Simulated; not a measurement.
# SnHgK2Se4, PBEsol: a self-consistent calculation at fixed positions

Program: an electronic-structure code (development build), plane waves with its own PAW datasets. The cell is a known structure type with other elements put in, at an estimated volume, with no exact symmetry. It was generated, and needn't be a real material.

## Input

Lengths are in Å, energies in eV and positions fractional. Keys for the starting density, mixing and convergence are left out.

```yaml
crystal:
  lattice:
    - [-4.09456045, 3.87014947, 3.52748192]
    - [3.93817982, -3.84963376, 3.32211813]
    - [4.2115532, 3.96662651, -3.50366526]
  atoms:
    - { symbol: Sn, position: [0.514522, 0.524811, 0.030771] }
    - { symbol: Hg, position: [0.028043, 0.0187, 0.017866] }
    - { symbol: K, position: [0.472127, 0.997505, 0.49875] }
    - { symbol: K, position: [0.010905, 0.475129, 0.493302] }
    - { symbol: Se, position: [0.539347, 0.559187, 0.649484] }
    - { symbol: Se, position: [0.439013, 0.068235, 0.005694] }
    - { symbol: Se, position: [0.933479, 0.917692, 0.327539] }
    - { symbol: Se, position: [0.109084, 0.448921, 0.99033] }
kpoints:
  mp_grid: { grid: [4, 4, 3], shift: [0.5, 0.5, 0.5] }
magnetization:
  spin_polarized: false
scf:
  occupations: { method: fermi_dirac }
  lower_state_search: "off"
hamiltonian:
  pseudopotentials: { kind: paw }
  xc: pbesol
basis:
  ecutwfc: 420
```

## Result

- Free energy: -44351.7926 eV per cell, -5543.9741 eV per atom (its zero depends on the PAW datasets)
- Energy extrapolated to zero smearing: -44351.7925 eV per cell
- Valence electrons: 116
- k-points at the start of the run: 24
- Spin: not polarised

Electrons near each atom are the smooth valence density's integral over a sphere (radii in Å: Sn 1.40, Hg 1.40, K 1.40, Se 1.40). The spheres may overlap, only waves up to 11 Å⁻¹ are summed, and the values aren't ionic charges.

| Atom | Electrons |
|---|---|
| Sn 1 | 12.36 |
| Hg 2 | 18.65 |
| K 3 | 7.85 |
| K 4 | 7.87 |
| Se 5 | 14.96 |
| Se 6 | 14.96 |
| Se 7 | 15.14 |
| Se 8 | 15.08 |

Long-wave Fourier components of the smooth valence density, as its integral over the cell times exp(-iG·r), in electrons:

| h k l | d, Å | Re | Im |
|---|---|---|---|
| 0 0 1 | 5.730 | 27.3 | -5.20 |
| 1 -1 0 | 5.564 | 25.2 | 2.22 |
| 1 0 -1 | 5.359 | 2.87 | 2.17 |
| 1 0 0 | 5.172 | 2.52 | -8.62 |
| 0 1 -1 | 5.136 | 5.05 | 6.28 |
| 0 1 0 | 5.126 | 4.26 | 0.54 |
| 1 -1 -1 | 4.070 | 11.4 | 4.82 |
| 1 -1 1 | 3.917 | 4.50 | -3.76 |
| 1 1 -1 | 3.422 | -12.0 | 1.35 |
| 1 0 -2 | 3.276 | 1.35 | -39.8 |
| 2 -1 -1 | 3.222 | 10.1 | 31.6 |
| 0 1 -2 | 3.184 | 2.60 | -29.7 |
| 0 1 1 | 3.176 | 7.48 | -30.7 |
| 1 0 1 | 3.149 | 6.29 | -32.3 |

This state isn't known to be the ground state.
